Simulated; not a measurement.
# Cs2I2Ag2BrCl, PBE: a self-consistent calculation at fixed positions

Program: an electronic-structure code (development build), plane waves with its own PAW datasets. The cell is a crystal's, with a point defect. It was generated, and needn't be a real material.

## Input

Lengths are in Å, energies in eV and positions fractional. Keys for the starting density, mixing and convergence are left out.

```yaml
crystal:
  lattice:
    - [4.703524, -0.001355, 0.02443]
    - [2.353958, -7.659118, 0.040819]
    - [-0.038625, 0.027902, -7.427935]
  atoms:
    - { symbol: Cs, position: [0.40521, 0.204708, 0.25376] }
    - { symbol: Cs, position: [0.601542, 0.8005, 0.757558] }
    - { symbol: I, position: [0.291798, 0.406563, 0.746561] }
    - { symbol: I, position: [0.708909, 0.595447, 0.253851] }
    - { symbol: Ag, position: [0.875108, 0.236026, 0.761013] }
    - { symbol: Ag, position: [0.111926, 0.773139, 0.244993] }
    - { symbol: Br, position: [0.003583, 0.000882, 0.494844] }
    - { symbol: Cl, position: [0.015343, 0.992074, 0.010373] }
kpoints:
  mp_grid: { grid: [4, 3, 3], shift: [0.0, 0.0, 0.5] }
magnetization:
  spin_polarized: false
scf:
  occupations: { method: fermi_dirac }
  lower_state_search: "off"
hamiltonian:
  pseudopotentials: { kind: paw }
  xc: pbe
basis:
  ecutwfc: 420
```

## Result

- Free energy: -45418.9428 eV per cell, -5677.3679 eV per atom (its zero depends on the PAW datasets)
- Energy extrapolated to zero smearing: -45418.9428 eV per cell
- Valence electrons: 104
- k-points at the start of the run: 19
- Spin: not polarised

Electrons near each atom are the smooth valence density's integral over a sphere (radii in Å: Cs 1.40, I 1.40, Ag 1.40, Br 1.40, Cl 1.28). The spheres may overlap, only waves up to 11 Å⁻¹ are summed, and the values aren't ionic charges.

| Atom | Electrons |
|---|---|
| Cs 1 | 6.71 |
| Cs 2 | 6.71 |
| I 3 | 15.17 |
| I 4 | 15.17 |
| Ag 5 | 18.06 |
| Ag 6 | 18.15 |
| Br 7 | 6.21 |
| Cl 8 | 6.29 |

Long-wave Fourier components of the smooth valence density, as its integral over the cell times exp(-iG·r), in electrons:

| h k l | d, Å | Re | Im |
|---|---|---|---|
| 0 1 0 | 7.658 | -4.79 | 0.26 |
| 0 0 1 | 7.428 | 1.42 | -0.67 |
| 0 1 -1 | 5.352 | -35.8 | 1.47 |
| 0 1 1 | 5.312 | 38.0 | -1.30 |
| 1 1 0 | 4.497 | 16.6 | 0.28 |
| 1 0 0 | 4.495 | 17.5 | 0.53 |
| 1 1 -1 | 3.868 | 0.28 | -0.39 |
| 1 0 -1 | 3.859 | 3.06 | 1.41 |
| 1 0 1 | 3.833 | 0.20 | -0.98 |
| 0 2 0 | 3.829 | -17.8 | 2.18 |
| 1 1 1 | 3.826 | 3.16 | -0.83 |
| 0 0 2 | 3.714 | -52.3 | 1.41 |
| 1 2 0 | 3.460 | 13.1 | -0.26 |
| 1 -1 0 | 3.458 | 11.1 | -1.75 |

This state isn't known to be the ground state.
